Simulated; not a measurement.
# Al8In2, LDA with spin-orbit coupling: a self-consistent calculation at fixed positions

Program: an electronic-structure code (development build), plane waves with its own PAW datasets. The cell is a known structure type with other elements put in, at an estimated volume. It was generated, and needn't be a real material.

## Input

Lengths are in Å, energies in eV and positions fractional. Keys for the starting density, mixing and convergence are left out.

```yaml
crystal:
  lattice:
    - [5.155194, 0.0, 0.0]
    - [0.0, 5.096066, 0.0]
    - [-1.135656, 0.0, 7.456391]
  atoms:
    - { symbol: Al, position: [0.7481, 0.2928, 0.7461] }
    - { symbol: Al, position: [0.2519, 0.7928, 0.7539] }
    - { symbol: Al, position: [0.2519, 0.7072, 0.2539] }
    - { symbol: Al, position: [0.7481, 0.2072, 0.2461] }
    - { symbol: Al, position: [0.6036, 0.8904, 0.4013] }
    - { symbol: Al, position: [0.3964, 0.3904, 0.0987] }
    - { symbol: Al, position: [0.3964, 0.1096, 0.5987] }
    - { symbol: Al, position: [0.6036, 0.6096, 0.9013] }
    - { symbol: In, position: [0.0, 0.0, 0.0] }
    - { symbol: In, position: [0.0, 0.5, 0.5] }
kpoints:
  mp_grid: { grid: [4, 4, 3], shift: [0.0, 0.5, 0.0] }
magnetization:
  noncollinear: true
  spin_orbit: true
scf:
  occupations: { method: fermi_dirac }
hamiltonian:
  pseudopotentials: { kind: paw_fr }
  xc: lda
basis:
  ecutwfc: 420
```

## Result

- Free energy: -15009.8892 eV per cell, -1500.9889 eV per atom (its zero depends on the PAW datasets)
- Energy extrapolated to zero smearing: -15009.8154 eV per cell
- Valence electrons: 50
- k-points at the start of the run: 14
- Spin: spinor wavefunctions, with every site's spin moment under 0.01 μB

Electrons near each atom are the smooth valence density's integral over a sphere (radii in Å: Al 1.40, In 1.40). The spheres may overlap, only waves up to 11 Å⁻¹ are summed, and the values aren't ionic charges.

| Atom | Electrons |
|---|---|
| Al 1 | 2.43 |
| Al 2 | 2.43 |
| Al 3 | 2.43 |
| Al 4 | 2.43 |
| Al 5 | 2.51 |
| Al 6 | 2.51 |
| Al 7 | 2.51 |
| Al 8 | 2.51 |
| In 9 | 11.76 |
| In 10 | 11.76 |

Long-wave Fourier components of the smooth valence density, as its integral over the cell times exp(-iG·r), in electrons:

| h k l | d, Å | Re | Im |
|---|---|---|---|
| 1 0 0 | 5.096 | 15.2 | 0.00 |
| 0 1 1 | 4.207 | 15.8 | 0.00 |
| 0 1 -1 | 4.207 | 15.8 | 0.00 |
| 0 0 2 | 3.728 | 15.0 | 0.00 |
| 1 1 0 | 3.604 | 2.31 | 0.00 |
| 1 -1 0 | 3.604 | -2.31 | 0.00 |
| 1 1 -1 | 3.389 | 16.6 | 0.00 |
| 1 -1 -1 | 3.389 | 16.6 | 0.00 |
| 1 0 -2 | 3.251 | 17.1 | 0.00 |
| 1 1 1 | 3.117 | 18.3 | 0.00 |
| 1 -1 1 | 3.117 | 18.3 | 0.00 |
| 0 1 2 | 3.009 | -1.30 | 0.00 |
| 0 1 -2 | 3.009 | 1.30 | 0.00 |
| 1 0 2 | 2.814 | 13.3 | 0.00 |

This state isn't known to be the ground state.
